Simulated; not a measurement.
# Br4N4Hf4Sc, PBE: a self-consistent calculation at fixed positions

Program: an electronic-structure code (development build), plane waves with its own PAW datasets. The cell is a crystal's, with a point defect. It was generated, and needn't be a real material.

## Input

Lengths are in Å, energies in eV and positions fractional. Keys for the starting density, mixing and convergence are left out.

```yaml
crystal:
  lattice:
    - [4.279367, 3.780284, 0.199976]
    - [-4.138594, 3.617546, -0.050692]
    - [0.263182, 0.181191, 8.860367]
  atoms:
    - { symbol: Br, position: [0.24539, 0.993055, 0.342827] }
    - { symbol: Br, position: [0.747584, 0.511622, 0.338109] }
    - { symbol: Br, position: [0.731652, 0.00681, 0.663751] }
    - { symbol: Br, position: [0.237059, 0.50756, 0.662257] }
    - { symbol: "N", position: [0.229939, 0.014791, 0.973729] }
    - { symbol: "N", position: [0.749384, 0.493836, 0.959428] }
    - { symbol: "N", position: [0.749759, 7.1e-05, 0.033506] }
    - { symbol: "N", position: [0.233076, 0.501599, 0.049516] }
    - { symbol: Hf, position: [0.499038, 0.254538, 0.094026] }
    - { symbol: Hf, position: [0.993776, 0.743083, 0.096991] }
    - { symbol: Hf, position: [0.989109, 0.252088, 0.894564] }
    - { symbol: Hf, position: [0.490778, 0.727773, 0.911719] }
    - { symbol: Sc, position: [0.291352, 0.038184, 0.643951] }
kpoints:
  mp_grid: { grid: [3, 4, 2], shift: [0.5, 0.5, 0.5] }
magnetization:
  spin_polarized: false
scf:
  occupations: { method: fermi_dirac }
  lower_state_search: "off"
hamiltonian:
  pseudopotentials: { kind: paw }
  xc: pbe
basis:
  ecutwfc: 420
```

## Result

- Free energy: -77706.5740 eV per cell, -5977.4288 eV per atom (its zero depends on the PAW datasets)
- Energy extrapolated to zero smearing: -77706.4573 eV per cell
- Valence electrons: 163
- k-points at the start of the run: 12
- Spin: not polarised

Electrons near each atom are the smooth valence density's integral over a sphere (radii in Å: Br 1.40, N 1.02, Hf 1.40, Sc 1.40). The spheres may overlap, only waves up to 11 Å⁻¹ are summed, and the values aren't ionic charges.

| Atom | Electrons |
|---|---|
| Br 1 | 6.14 |
| Br 2 | 6.11 |
| Br 3 | 6.19 |
| Br 4 | 6.20 |
| N 5 | 4.94 |
| N 6 | 5.05 |
| N 7 | 4.96 |
| N 8 | 5.01 |
| Hf 9 | 24.11 |
| Hf 10 | 24.20 |
| Hf 11 | 24.27 |
| Hf 12 | 24.14 |
| Sc 13 | 9.68 |

Long-wave Fourier components of the smooth valence density, as its integral over the cell times exp(-iG·r), in electrons:

| h k l | d, Å | Re | Im |
|---|---|---|---|
| 0 0 1 | 8.844 | 79.8 | 7.86 |
| 1 0 0 | 5.652 | -1.38 | -7.69 |
| 0 1 0 | 5.451 | 3.69 | -2.30 |
| 1 0 1 | 4.919 | 6.85 | 5.65 |
| 0 1 -1 | 4.659 | -13.5 | -4.52 |
| 0 1 1 | 4.622 | -4.41 | 7.06 |
| 1 0 -1 | 4.620 | -5.07 | 6.26 |
| 0 0 2 | 4.422 | 35.0 | -8.25 |
| 1 -1 0 | 4.201 | -0.25 | -7.89 |
| 1 -1 1 | 3.884 | -47.8 | 2.99 |
| 1 -1 -1 | 3.712 | 49.2 | 5.89 |
| 1 1 0 | 3.695 | -0.36 | -6.58 |
| 1 0 2 | 3.606 | -11.1 | 4.81 |
| 1 1 1 | 3.457 | 44.3 | 4.75 |

This state isn't known to be the ground state.
